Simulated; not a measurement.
# BaO3V, a composed functional: a self-consistent calculation at fixed positions

Program: an electronic-structure code (development build), plane waves with its own PAW datasets. The cell is a known structure type with other elements put in, at an estimated volume. It was generated, and needn't be a real material.

## Input

Lengths are in Å, energies in eV and positions fractional. Keys for the starting density, mixing and convergence are left out.

```yaml
crystal:
  lattice:
    - [4.06660606, 0.0, 0.0]
    - [0.0, 4.06660606, 0.0]
    - [0.0, 0.0, 4.06660606]
  atoms:
    - { symbol: Ba, position: [0.0, 0.0, 0.0] }
    - { symbol: O, position: [0.5, 0.5, 0.0] }
    - { symbol: O, position: [0.0, 0.5, 0.5] }
    - { symbol: O, position: [0.5, 0.0, 0.5] }
    - { symbol: V, position: [0.5, 0.5, 0.5] }
kpoints:
  mp_grid: { grid: [5, 5, 5], shift: [0.5, 0.5, 0.5] }
magnetization:
  spin_polarized: false
scf:
  occupations: { method: fermi_dirac, width: 0.0206 }
  lower_state_search: "off"
hamiltonian:
  pseudopotentials: { kind: paw }
  xc:
    exchange: { pbe: { weight: 1.0, kappa: 1.034, mu: 0.2616 } }
    correlation: { pbe: { weight: 1.0, beta: 0.0454 } }
basis:
  ecutwfc: 420
```

## Result

- Free energy: -10663.5592 eV per cell, -2132.7118 eV per atom (its zero depends on the PAW datasets)
- Energy extrapolated to zero smearing: -10663.5574 eV per cell
- Valence electrons: 41
- k-points at the start of the run: 10
- Spin: not polarised

Electrons near each atom are the smooth valence density's integral over a sphere (radii in Å: Ba 1.40, O 0.95, V 1.40). The spheres may overlap, only waves up to 11 Å⁻¹ are summed, and the values aren't ionic charges.

| Atom | Electrons |
|---|---|
| Ba 1 | 7.42 |
| O 2 | 5.65 |
| O 3 | 5.65 |
| O 4 | 5.65 |
| V 5 | 12.57 |

Long-wave Fourier components of the smooth valence density, as its integral over the cell times exp(-iG·r), in electrons:

| h k l | d, Å | Re | Im |
|---|---|---|---|
| 0 0 1 | 4.067 | -9.59 | 0.00 |
| 0 1 0 | 4.067 | -9.59 | 0.00 |
| 1 0 0 | 4.067 | -9.59 | 0.00 |
| 0 1 1 | 2.876 | 6.71 | 0.00 |
| 0 1 -1 | 2.876 | 6.71 | 0.00 |
| 1 0 1 | 2.876 | 6.71 | 0.00 |
| 1 0 -1 | 2.876 | 6.71 | 0.00 |
| 1 1 0 | 2.876 | 6.71 | 0.00 |
| 1 -1 0 | 2.876 | 6.71 | 0.00 |
| 1 1 1 | 2.348 | 6.25 | 0.00 |
| 1 1 -1 | 2.348 | 6.25 | 0.00 |
| 1 -1 1 | 2.348 | 6.25 | 0.00 |
| 1 -1 -1 | 2.348 | 6.25 | 0.00 |
| 0 0 2 | 2.033 | 16.0 | 0.00 |

This state isn't known to be the ground state.
